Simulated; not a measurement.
# K2Os2As2, r2SCAN: a self-consistent calculation at fixed positions

Program: an electronic-structure code (development build), plane waves with its own PAW datasets. The cell is a known structure type with other elements put in, then strained and with its atoms displaced. It was generated, and needn't be a real material.

## Input

Lengths are in Å, energies in eV and positions fractional. Keys for the starting density, mixing and convergence are left out.

```yaml
crystal:
  lattice:
    - [4.269474, 0.001716, 0.003478]
    - [-2.133251, 3.639867, 0.003528]
    - [0.008414, 0.014713, 10.352476]
  atoms:
    - { symbol: K, position: [0.983526, 0.004318, 0.016947] }
    - { symbol: K, position: [0.029574, 0.00174, 0.485698] }
    - { symbol: Os, position: [0.298376, 0.653559, 0.768583] }
    - { symbol: Os, position: [0.663497, 0.338941, 0.245387] }
    - { symbol: As, position: [0.316875, 0.696604, 0.235225] }
    - { symbol: As, position: [0.687021, 0.37622, 0.750388] }
kpoints:
  mp_grid: { grid: [5, 5, 2], shift: [0.5, 0.5, 0.5] }
magnetization:
  spin_polarized: false
scf:
  occupations: { method: fermi_dirac }
  lower_state_search: "off"
hamiltonian:
  pseudopotentials: { kind: paw }
  xc: r2scan
basis:
  ecutwfc: 500
```

## Result

- Free energy: -35607.0030 eV per cell, -5934.5005 eV per atom (its zero depends on the PAW datasets)
- Energy extrapolated to zero smearing: -35606.9347 eV per cell
- Valence electrons: 80
- k-points at the start of the run: 25
- Spin: not polarised

Electrons near each atom are the smooth valence density's integral over a sphere (radii in Å: K 1.40, Os 1.40, As 1.40). The spheres may overlap, only waves up to 11 Å⁻¹ are summed, and the values aren't ionic charges.

| Atom | Electrons |
|---|---|
| K 1 | 7.88 |
| K 2 | 7.84 |
| Os 3 | 14.79 |
| Os 4 | 14.83 |
| As 5 | 14.38 |
| As 6 | 14.35 |

Long-wave Fourier components of the smooth valence density, as its integral over the cell times exp(-iG·r), in electrons:

| h k l | d, Å | Re | Im |
|---|---|---|---|
| 0 0 1 | 10.352 | 3.59 | -1.68 |
| 0 0 2 | 5.176 | -37.4 | -0.30 |
| 1 0 0 | 3.684 | -6.14 | -1.48 |
| 1 -1 0 | 3.682 | -12.5 | -4.13 |
| 0 1 0 | 3.641 | -11.9 | 2.16 |
| 1 0 1 | 3.474 | -2.06 | 1.34 |
| 1 -1 -1 | 3.469 | -1.73 | 1.91 |
| 1 -1 1 | 3.469 | -1.45 | 4.19 |
| 1 0 -1 | 3.468 | 0.33 | -1.64 |
| 0 0 3 | 3.451 | -7.47 | -3.13 |
| 0 1 1 | 3.438 | -0.63 | -4.15 |
| 0 1 -1 | 3.431 | -1.81 | 7.25 |
| 1 0 2 | 3.006 | 26.0 | 0.26 |
| 1 -1 -2 | 3.000 | 30.8 | 3.34 |

This state isn't known to be the ground state.
